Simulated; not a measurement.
# Si2Ir2Er, PBE: a self-consistent calculation at fixed positions

Program: an electronic-structure code (development build), plane waves with its own PAW datasets. The cell is a known structure type with other elements put in, at an estimated volume. It was generated, and needn't be a real material.

## Input

Lengths are in Å, energies in eV and positions fractional. Keys for the starting density, mixing and convergence are left out.

```yaml
crystal:
  lattice:
    - [0.0, 4.059121, 0.0]
    - [4.059121, 0.0, 0.0]
    - [2.029561, 2.029561, -4.946865]
  atoms:
    - { symbol: Si, position: [0.378, 0.378, 0.244] }
    - { symbol: Si, position: [0.622, 0.622, 0.756] }
    - { symbol: Ir, position: [0.75, 0.25, 0.5] }
    - { symbol: Ir, position: [0.25, 0.75, 0.5] }
    - { symbol: Er, position: [0.0, 0.0, 0.0] }
kpoints:
  mp_grid: { grid: [5, 5, 4], shift: [0.5, 0.5, 0.5] }
magnetization:
  spin_polarized: false
scf:
  occupations: { method: fermi_dirac }
  lower_state_search: "off"
hamiltonian:
  pseudopotentials: { kind: paw }
  xc: pbe
basis:
  ecutwfc: 420
```

## Result

- Free energy: -37233.4453 eV per cell, -7446.6891 eV per atom (its zero depends on the PAW datasets)
- Energy extrapolated to zero smearing: -37233.1609 eV per cell
- Valence electrons: 64
- k-points at the start of the run: 30
- Spin: not polarised

Electrons near each atom are the smooth valence density's integral over a sphere (radii in Å: Si 1.40, Ir 1.40, Er 1.40). The spheres may overlap, only waves up to 11 Å⁻¹ are summed, and the values aren't ionic charges.

| Atom | Electrons |
|---|---|
| Si 1 | 4.09 |
| Si 2 | 4.09 |
| Ir 3 | 16.30 |
| Ir 4 | 16.30 |
| Er 5 | 20.03 |

Long-wave Fourier components of the smooth valence density, as its integral over the cell times exp(-iG·r), in electrons:

| h k l | d, Å | Re | Im |
|---|---|---|---|
| 0 0 1 | 4.947 | -9.04 | 0.00 |
| 0 1 0 | 3.755 | 13.9 | 0.00 |
| 0 1 1 | 3.755 | 13.9 | 0.00 |
| 1 0 0 | 3.755 | 13.9 | 0.00 |
| 1 0 1 | 3.755 | 13.9 | 0.00 |
| 1 -1 0 | 2.870 | -3.06 | 0.00 |
| 1 1 1 | 2.870 | -3.06 | 0.00 |
| 0 1 2 | 2.560 | 13.8 | 0.00 |
| 0 1 -1 | 2.560 | 13.8 | 0.00 |
| 1 0 2 | 2.560 | 13.8 | 0.00 |
| 1 0 -1 | 2.560 | 13.8 | 0.00 |
| 1 1 0 | 2.483 | 28.6 | 0.00 |
| 1 1 2 | 2.483 | 28.6 | 0.00 |
| 1 -1 1 | 2.483 | 28.6 | 0.00 |

This state isn't known to be the ground state.
